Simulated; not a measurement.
# SbIr2Mg, PBE: a self-consistent calculation at fixed positions

Program: an electronic-structure code (development build), plane waves with its own PAW datasets. The cell is a known structure type with other elements put in, then strained and with its atoms displaced. It was generated, and needn't be a real material.

## Input

Lengths are in Å, energies in eV and positions fractional. Keys for the starting density, mixing and convergence are left out.

```yaml
crystal:
  lattice:
    - [0.088725, 3.115398, 3.280847]
    - [3.198371, 0.068896, 3.300675]
    - [3.311741, 3.248596, -0.044473]
  atoms:
    - { symbol: Sb, position: [0.462284, 0.563703, 0.477706] }
    - { symbol: Ir, position: [0.317599, 0.20922, 0.270594] }
    - { symbol: Ir, position: [0.80116, 0.688181, 0.732888] }
    - { symbol: Mg, position: [0.994218, 0.013653, 0.976176] }
kpoints:
  mp_grid: { grid: [5, 5, 5], shift: [0.5, 0.0, 0.5] }
magnetization:
  spin_polarized: false
scf:
  occupations: { method: fermi_dirac }
  lower_state_search: "off"
hamiltonian:
  pseudopotentials: { kind: paw }
  xc: pbe
basis:
  ecutwfc: 420
```

## Result

- Free energy: -32278.2844 eV per cell, -8069.5711 eV per atom (its zero depends on the PAW datasets)
- Energy extrapolated to zero smearing: -32278.2392 eV per cell
- Valence electrons: 59
- k-points at the start of the run: 63
- Spin: not polarised

Electrons near each atom are the smooth valence density's integral over a sphere (radii in Å: Sb 1.40, Ir 1.40, Mg 1.40). The spheres may overlap, only waves up to 11 Å⁻¹ are summed, and the values aren't ionic charges.

| Atom | Electrons |
|---|---|
| Sb 1 | 13.47 |
| Ir 2 | 16.10 |
| Ir 3 | 16.07 |
| Mg 4 | 9.42 |

Long-wave Fourier components of the smooth valence density, as its integral over the cell times exp(-iG·r), in electrons:

| h k l | d, Å | Re | Im |
|---|---|---|---|
| 0 0 1 | 3.834 | -5.52 | -0.25 |
| 1 1 1 | 3.765 | 3.02 | 0.68 |
| 0 1 0 | 3.653 | -3.12 | 2.75 |
| 1 0 0 | 3.623 | -3.26 | -1.61 |
| 1 1 0 | 3.312 | -4.84 | -0.83 |
| 0 1 1 | 3.206 | -3.56 | -8.45 |
| 1 0 1 | 3.142 | -3.38 | 12.6 |
| 1 1 2 | 2.319 | 26.6 | 1.38 |
| 1 0 -1 | 2.311 | 26.5 | -5.15 |
| 0 1 -1 | 2.302 | 25.4 | -0.28 |
| 1 2 1 | 2.296 | 25.6 | 0.81 |
| 2 1 1 | 2.258 | 24.8 | -3.37 |
| 1 -1 0 | 2.176 | 21.2 | -3.90 |
| 1 1 -1 | 2.009 | 0.01 | 0.64 |

This state isn't known to be the ground state.
